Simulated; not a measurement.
# Li2B2H8, PBE: a self-consistent calculation at fixed positions

Program: an electronic-structure code (development build), plane waves with its own PAW datasets. The cell is disordered. It was generated, and needn't be a real material.

## Input

Lengths are in Å, energies in eV and positions fractional. Keys for the starting density, mixing and convergence are left out.

```yaml
crystal:
  lattice:
    - [4.190333, 0.07066, 0.657488]
    - [0.581457, 4.681323, -0.185538]
    - [-1.069482, 0.371905, 6.243512]
  atoms:
    - { symbol: Li, position: [0.995326, 0.460903, 0.998711] }
    - { symbol: Li, position: [0.483871, 0.950292, 0.145264] }
    - { symbol: B, position: [0.535809, 0.441722, 0.379605] }
    - { symbol: B, position: [0.033406, 0.473517, 0.564596] }
    - { symbol: H, position: [0.825215, 0.867498, 0.449051] }
    - { symbol: H, position: [0.807885, 0.12293, 0.612687] }
    - { symbol: H, position: [0.103122, 0.711082, 0.313553] }
    - { symbol: H, position: [0.229223, 0.018093, 0.649715] }
    - { symbol: H, position: [0.546954, 0.808145, 0.601309] }
    - { symbol: H, position: [0.43607, 0.234275, 0.76484] }
    - { symbol: H, position: [0.976908, 0.96397, 0.980706] }
    - { symbol: H, position: [0.964814, 0.128299, 0.324875] }
kpoints:
  mp_grid: { grid: [4, 4, 3], shift: [0.0, 0.0, 0.0] }
magnetization:
  spin_polarized: false
scf:
  occupations: { method: fermi_dirac, width: 0.1138 }
  lower_state_search: "off"
hamiltonian:
  pseudopotentials: { kind: paw }
  xc: pbe
basis:
  ecutwfc: 420
```

## Result

- Free energy: -833.2375 eV per cell, -69.4365 eV per atom (its zero depends on the PAW datasets)
- Energy extrapolated to zero smearing: -833.1704 eV per cell
- Valence electrons: 20
- k-points at the start of the run: 26
- Spin: not polarised

Electrons near each atom are the smooth valence density's integral over a sphere (radii in Å: Li 1.40, B 1.15, H 0.66). The spheres may overlap, only waves up to 11 Å⁻¹ are summed, and the values aren't ionic charges.

| Atom | Electrons |
|---|---|
| Li 1 | 2.33 |
| Li 2 | 2.37 |
| B 3 | 2.03 |
| B 4 | 2.03 |
| H 5 | 0.48 |
| H 6 | 0.46 |
| H 7 | 0.51 |
| H 8 | 0.45 |
| H 9 | 0.47 |
| H 10 | 0.48 |
| H 11 | 0.55 |
| H 12 | 0.48 |

Long-wave Fourier components of the smooth valence density, as its integral over the cell times exp(-iG·r), in electrons:

| h k l | d, Å | Re | Im |
|---|---|---|---|
| 0 0 1 | 6.345 | -2.50 | -1.72 |
| 0 1 0 | 4.680 | -0.37 | -0.67 |
| 1 0 0 | 4.205 | 1.57 | 0.20 |
| 0 1 1 | 3.767 | 2.36 | -0.27 |
| 0 1 -1 | 3.765 | -0.11 | 0.34 |
| 1 0 -1 | 3.526 | 0.32 | -1.82 |
| 1 0 1 | 3.484 | 1.19 | 0.55 |
| 1 1 0 | 3.356 | -2.29 | -0.13 |
| 0 0 2 | 3.172 | 2.03 | -1.54 |
| 1 1 -1 | 2.979 | -2.00 | -0.04 |
| 1 1 1 | 2.954 | -2.12 | -1.50 |
| 1 -1 0 | 2.941 | -2.47 | 0.73 |
| 1 -1 -1 | 2.677 | -2.32 | -0.74 |
| 1 -1 1 | 2.659 | -1.87 | 0.43 |

This state isn't known to be the ground state.
